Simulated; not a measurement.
# Te6Ti2, r2SCAN: a self-consistent calculation at fixed positions

Program: an electronic-structure code (development build), plane waves with its own PAW datasets. The cell is a known structure type with other elements put in, at an estimated volume. It was generated, and needn't be a real material.

## Input

Lengths are in Å, energies in eV and positions fractional. Keys for the starting density, mixing and convergence are left out.

```yaml
crystal:
  lattice:
    - [6.567363, 0.0, 0.0]
    - [-3.283681, 5.687506, 0.0]
    - [0.0, 0.0, 5.986732]
  atoms:
    - { symbol: Te, position: [0.31705, 0.0, 0.25] }
    - { symbol: Te, position: [0.31705, 0.31705, 0.75] }
    - { symbol: Te, position: [0.0, 0.31705, 0.25] }
    - { symbol: Te, position: [0.68295, 0.0, 0.75] }
    - { symbol: Te, position: [0.68295, 0.68295, 0.25] }
    - { symbol: Te, position: [0.0, 0.68295, 0.75] }
    - { symbol: Ti, position: [0.0, 0.0, 0.0] }
    - { symbol: Ti, position: [0.0, 0.0, 0.5] }
kpoints:
  mp_grid: { grid: [3, 3, 3], shift: [0.0, 0.0, 0.5] }
magnetization:
  spin_polarized: false
scf:
  occupations: { method: fermi_dirac }
  lower_state_search: "off"
hamiltonian:
  pseudopotentials: { kind: paw }
  xc: r2scan
basis:
  ecutwfc: 500
```

## Result

- Free energy: -46979.7295 eV per cell, -5872.4662 eV per atom (its zero depends on the PAW datasets)
- Energy extrapolated to zero smearing: -46979.6108 eV per cell
- Valence electrons: 120
- k-points at the start of the run: 6
- Spin: not polarised

Electrons near each atom are the smooth valence density's integral over a sphere (radii in Å: Te 1.40, Ti 1.40). The spheres may overlap, only waves up to 11 Å⁻¹ are summed, and the values aren't ionic charges.

| Atom | Electrons |
|---|---|
| Te 1 | 14.16 |
| Te 2 | 14.16 |
| Te 3 | 14.16 |
| Te 4 | 14.16 |
| Te 5 | 14.16 |
| Te 6 | 14.16 |
| Ti 7 | 11.47 |
| Ti 8 | 11.47 |

Long-wave Fourier components of the smooth valence density, as its integral over the cell times exp(-iG·r), in electrons:

| h k l | d, Å | Re | Im |
|---|---|---|---|
| 0 1 0 | 5.688 | 25.3 | 0.00 |
| 1 0 0 | 5.688 | 25.3 | 0.00 |
| 1 -1 0 | 5.688 | 25.3 | 0.00 |
| 1 -2 0 | 3.284 | -14.2 | 0.00 |
| 1 1 0 | 3.284 | -14.2 | 0.00 |
| 2 -1 0 | 3.284 | -14.2 | 0.00 |
| 0 0 2 | 2.993 | -41.5 | 0.00 |
| 1 -2 1 | 2.879 | -46.4 | 0.00 |
| 1 -2 -1 | 2.879 | 46.4 | 0.00 |
| 1 1 1 | 2.879 | -46.4 | 0.00 |
| 1 1 -1 | 2.879 | 46.4 | 0.00 |
| 2 -1 1 | 2.879 | 46.4 | 0.00 |
| 2 -1 -1 | 2.879 | -46.4 | 0.00 |
| 0 2 0 | 2.844 | 8.10 | 0.00 |

This state isn't known to be the ground state.
